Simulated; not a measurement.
# Tl8Ni4S12, PBE: a self-consistent calculation at fixed positions

Program: an electronic-structure code (development build), plane waves with its own PAW datasets. The cell is a known structure type with other elements put in, at an estimated volume. It was generated, and needn't be a real material.

## Input

Lengths are in Å, energies in eV and positions fractional. Keys for the starting density, mixing and convergence are left out.

```yaml
crystal:
  lattice:
    - [15.799772, 0.0, 0.0]
    - [0.0, 3.757483, 0.0]
    - [-1.334265, 0.0, 10.167639]
  atoms:
    - { symbol: Tl, position: [0.03187, 0.25, 0.66029] }
    - { symbol: Tl, position: [0.53187, 0.25, 0.66029] }
    - { symbol: Tl, position: [0.46813, 0.75, 0.33971] }
    - { symbol: Tl, position: [0.96813, 0.75, 0.33971] }
    - { symbol: Tl, position: [0.375045, 0.25, 0.00227] }
    - { symbol: Tl, position: [0.875045, 0.25, 0.00227] }
    - { symbol: Tl, position: [0.124955, 0.75, 0.99773] }
    - { symbol: Tl, position: [0.624955, 0.75, 0.99773] }
    - { symbol: Ni, position: [0.205555, 0.25, 0.33548], spin: 2.0 }
    - { symbol: Ni, position: [0.705555, 0.25, 0.33548], spin: -2.0 }
    - { symbol: Ni, position: [0.294445, 0.75, 0.66452], spin: 2.0 }
    - { symbol: Ni, position: [0.794445, 0.75, 0.66452], spin: -2.0 }
    - { symbol: S, position: [0.0681, 0.25, 0.1927] }
    - { symbol: S, position: [0.5681, 0.25, 0.1927] }
    - { symbol: S, position: [0.4319, 0.75, 0.8073] }
    - { symbol: S, position: [0.9319, 0.75, 0.8073] }
    - { symbol: S, position: [0.22825, 0.25, 0.7868] }
    - { symbol: S, position: [0.72825, 0.25, 0.7868] }
    - { symbol: S, position: [0.27175, 0.75, 0.2132] }
    - { symbol: S, position: [0.77175, 0.75, 0.2132] }
    - { symbol: S, position: [0.3444, 0.25, 0.51506] }
    - { symbol: S, position: [0.8444, 0.25, 0.51506] }
    - { symbol: S, position: [0.1556, 0.75, 0.48494] }
    - { symbol: S, position: [0.6556, 0.75, 0.48494] }
kpoints:
  mp_grid: { grid: [2, 5, 2], shift: [0.5, 0.5, 0.5] }
magnetization:
  spin_polarized: true
scf:
  occupations: { method: fermi_dirac, width: 0.1092 }
hamiltonian:
  pseudopotentials: { kind: paw }
  xc: pbe
basis:
  ecutwfc: 420
```

## Result

- Free energy: -125737.7524 eV per cell, -5239.0730 eV per atom (its zero depends on the PAW datasets)
- Energy extrapolated to zero smearing: -125737.3926 eV per cell
- Valence electrons: 248
- k-points at the start of the run: 6
- Spin: collinear

Electrons near each atom are the smooth valence density's integral over a sphere (radii in Å: Tl 1.40, Ni 1.38, S 1.32). The spheres may overlap, only waves up to 11 Å⁻¹ are summed, and the values aren't ionic charges. The spin moments are the program's own, from other spheres that don't overlap.

| Atom | Electrons | Spin moment, μB |
|---|---|---|
| Tl 1 | 11.13 | 0.00 |
| Tl 2 | 11.13 | 0.00 |
| Tl 3 | 11.13 | 0.00 |
| Tl 4 | 11.13 | 0.00 |
| Tl 5 | 11.14 | 0.00 |
| Tl 6 | 11.14 | 0.00 |
| Tl 7 | 11.14 | 0.00 |
| Tl 8 | 11.14 | 0.00 |
| Ni 9 | 17.14 | 0.54 |
| Ni 10 | 17.14 | -0.54 |
| Ni 11 | 17.14 | 0.54 |
| Ni 12 | 17.14 | -0.54 |
| S 13 | 5.15 | 0.01 |
| S 14 | 5.15 | -0.01 |
| S 15 | 5.15 | 0.01 |
| S 16 | 5.15 | -0.01 |
| S 17 | 5.07 | 0.04 |
| S 18 | 5.07 | -0.04 |
| S 19 | 5.07 | 0.04 |
| S 20 | 5.07 | -0.04 |
| S 21 | 5.03 | 0.04 |
| S 22 | 5.03 | -0.04 |
| S 23 | 5.03 | 0.04 |
| S 24 | 5.03 | -0.04 |

Long-wave Fourier components of the smooth valence density, as its integral over the cell times exp(-iG·r), in electrons:

| h k l | d, Å | Re | Im |
|---|---|---|---|
| 0 0 1 | 10.168 | -22.4 | 0.00 |
| 2 0 0 | 7.833 | -29.9 | 0.00 |
| 2 0 -1 | 6.636 | 41.3 | 0.00 |
| 2 0 1 | 5.848 | -10.7 | 0.00 |
| 0 0 2 | 5.084 | -19.9 | 0.00 |
| 2 0 -2 | 4.543 | -3.02 | 0.00 |
| 2 0 2 | 4.032 | 23.9 | 0.00 |
| 4 0 0 | 3.916 | 15.5 | 0.00 |
| 4 0 -1 | 3.825 | -94.3 | 0.00 |
| 0 1 1 | 3.525 | -21.2 | 0.00 |
| 0 1 -1 | 3.525 | 21.2 | 0.00 |
| 4 0 1 | 3.505 | 0.32 | 0.00 |
| 0 0 3 | 3.389 | 87.5 | 0.00 |
| 2 1 0 | 3.388 | -12.5 | 0.00 |

This state isn't known to be the ground state.
